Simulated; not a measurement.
# YbAu2, PBE: a self-consistent calculation at fixed positions

Program: an electronic-structure code (development build), plane waves with its own PAW datasets. The cell matches entry 1510478 of the Crystallography Open Database, at 1.046 times its volume per atom.

## Input

Lengths are in Å, energies in eV and positions fractional. Keys for the starting density, mixing and convergence are left out.

```yaml
crystal:
  lattice:
    - [0.0, 3.684238, 0.0]
    - [3.684238, 0.0, 0.0]
    - [1.842119, 1.842119, -4.511923]
  atoms:
    - { symbol: Yb, position: [0.0, 0.0, 0.0] }
    - { symbol: Au, position: [0.325, 0.325, 0.35] }
    - { symbol: Au, position: [0.675, 0.675, 0.65] }
kpoints:
  mp_grid: { grid: [5, 5, 4], shift: [0.5, 0.5, 0.5] }
magnetization:
  spin_polarized: false
scf:
  occupations: { method: fermi_dirac }
  lower_state_search: "off"
hamiltonian:
  pseudopotentials: { kind: paw }
  xc: pbe
basis:
  ecutwfc: 420
```

## Result

- Free energy: -40095.8306 eV per cell, -13365.2769 eV per atom (its zero depends on the PAW datasets)
- Energy extrapolated to zero smearing: -40095.7532 eV per cell
- Valence electrons: 62
- k-points at the start of the run: 30
- Spin: not polarised

Electrons near each atom are the smooth valence density's integral over a sphere (radii in Å: Yb 1.40, Au 1.40). The spheres may overlap, only waves up to 11 Å⁻¹ are summed, and the values aren't ionic charges.

| Atom | Electrons |
|---|---|
| Yb 1 | 22.10 |
| Au 2 | 17.88 |
| Au 3 | 17.88 |

Long-wave Fourier components of the smooth valence density, as its integral over the cell times exp(-iG·r), in electrons:

| h k l | d, Å | Re | Im |
|---|---|---|---|
| 0 0 1 | 4.512 | 1.94 | 0.00 |
| 0 1 0 | 3.411 | 5.80 | 0.00 |
| 0 1 1 | 3.411 | 5.80 | 0.00 |
| 1 0 0 | 3.411 | 5.80 | 0.00 |
| 1 0 1 | 3.411 | 5.80 | 0.00 |
| 1 1 1 | 2.605 | 35.3 | 0.00 |
| 1 -1 0 | 2.605 | 35.3 | 0.00 |
| 0 1 2 | 2.330 | 31.2 | 0.00 |
| 0 1 -1 | 2.330 | 31.2 | 0.00 |
| 1 0 2 | 2.330 | 31.2 | 0.00 |
| 1 0 -1 | 2.330 | 31.2 | 0.00 |
| 1 1 0 | 2.256 | 3.46 | 0.00 |
| 1 1 2 | 2.256 | 3.46 | 0.00 |
| 1 -1 1 | 2.256 | 3.46 | 0.00 |

This state isn't known to be the ground state.
